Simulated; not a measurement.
# RbAlF4, r2SCAN0: a self-consistent calculation at fixed positions

Program: an electronic-structure code (development build), plane waves with its own PAW datasets. The cell matches entry 1000453 of the Crystallography Open Database, at 1.020 times its volume per atom.

## Input

Lengths are in Å, energies in eV and positions fractional. Keys for the starting density, mixing and convergence are left out.

```yaml
crystal:
  lattice:
    - [3.68243, 0.0, 0.0]
    - [0.0, 3.68243, 0.0]
    - [0.0, 0.0, 6.347174]
  atoms:
    - { symbol: Rb, position: [0.5, 0.5, 0.5] }
    - { symbol: Al, position: [0.0, 0.0, 0.0] }
    - { symbol: F, position: [0.5, 0.0, 0.0] }
    - { symbol: F, position: [0.0, 0.5, 0.0] }
    - { symbol: F, position: [0.0, 0.0, 0.277] }
    - { symbol: F, position: [0.0, 0.0, 0.723] }
kpoints:
  mp_grid: { grid: [3, 3, 2], shift: [0, 0, 0] }
magnetization:
  spin_polarized: false
scf:
  occupations: { method: fermi_dirac }
hamiltonian:
  pseudopotentials: { kind: paw }
  xc: r2scan0
basis:
  ecutwfc: 500
```

## Result

The hybrid ran on the mesh above. Its free energy and density were then corrected to a 5×5×3 mesh, by adding the change that an r2SCAN run showed between the two meshes.

- Free energy: -7065.7244 eV per cell, -1177.6207 eV per atom (its zero depends on the PAW datasets)
- Valence electrons: 40
- k-points at the start of the run: 6
- Spin: not polarised

Electrons near each atom are the smooth valence density's integral over a sphere (radii in Å: Rb 1.40, Al 1.40, F 0.96). The spheres may overlap, only waves up to 11 Å⁻¹ are summed, and the values aren't ionic charges.

| Atom | Electrons |
|---|---|
| Rb 1 | 7.45 |
| Al 2 | 4.56 |
| F 3 | 6.86 |
| F 4 | 6.86 |
| F 5 | 6.82 |
| F 6 | 6.82 |

Long-wave Fourier components of the smooth valence density, as its integral over the cell times exp(-iG·r), in electrons:

| h k l | d, Å | Re | Im |
|---|---|---|---|
| 0 0 1 | 6.347 | 5.74 | 0.00 |
| 0 1 0 | 3.682 | 7.72 | 0.00 |
| 1 0 0 | 3.682 | 7.72 | 0.00 |
| 0 1 1 | 3.185 | 3.00 | 0.00 |
| 0 1 -1 | 3.185 | 3.00 | 0.00 |
| 1 0 1 | 3.185 | 3.00 | 0.00 |
| 1 0 -1 | 3.185 | 3.00 | 0.00 |
| 0 0 2 | 3.174 | 5.46 | 0.00 |
| 1 1 0 | 2.604 | 3.58 | 0.00 |
| 1 -1 0 | 2.604 | 3.58 | 0.00 |
| 1 1 1 | 2.409 | -14.1 | 0.00 |
| 1 1 -1 | 2.409 | -14.1 | 0.00 |
| 1 -1 1 | 2.409 | -14.1 | 0.00 |
| 1 -1 -1 | 2.409 | -14.1 | 0.00 |

This state isn't known to be the ground state.
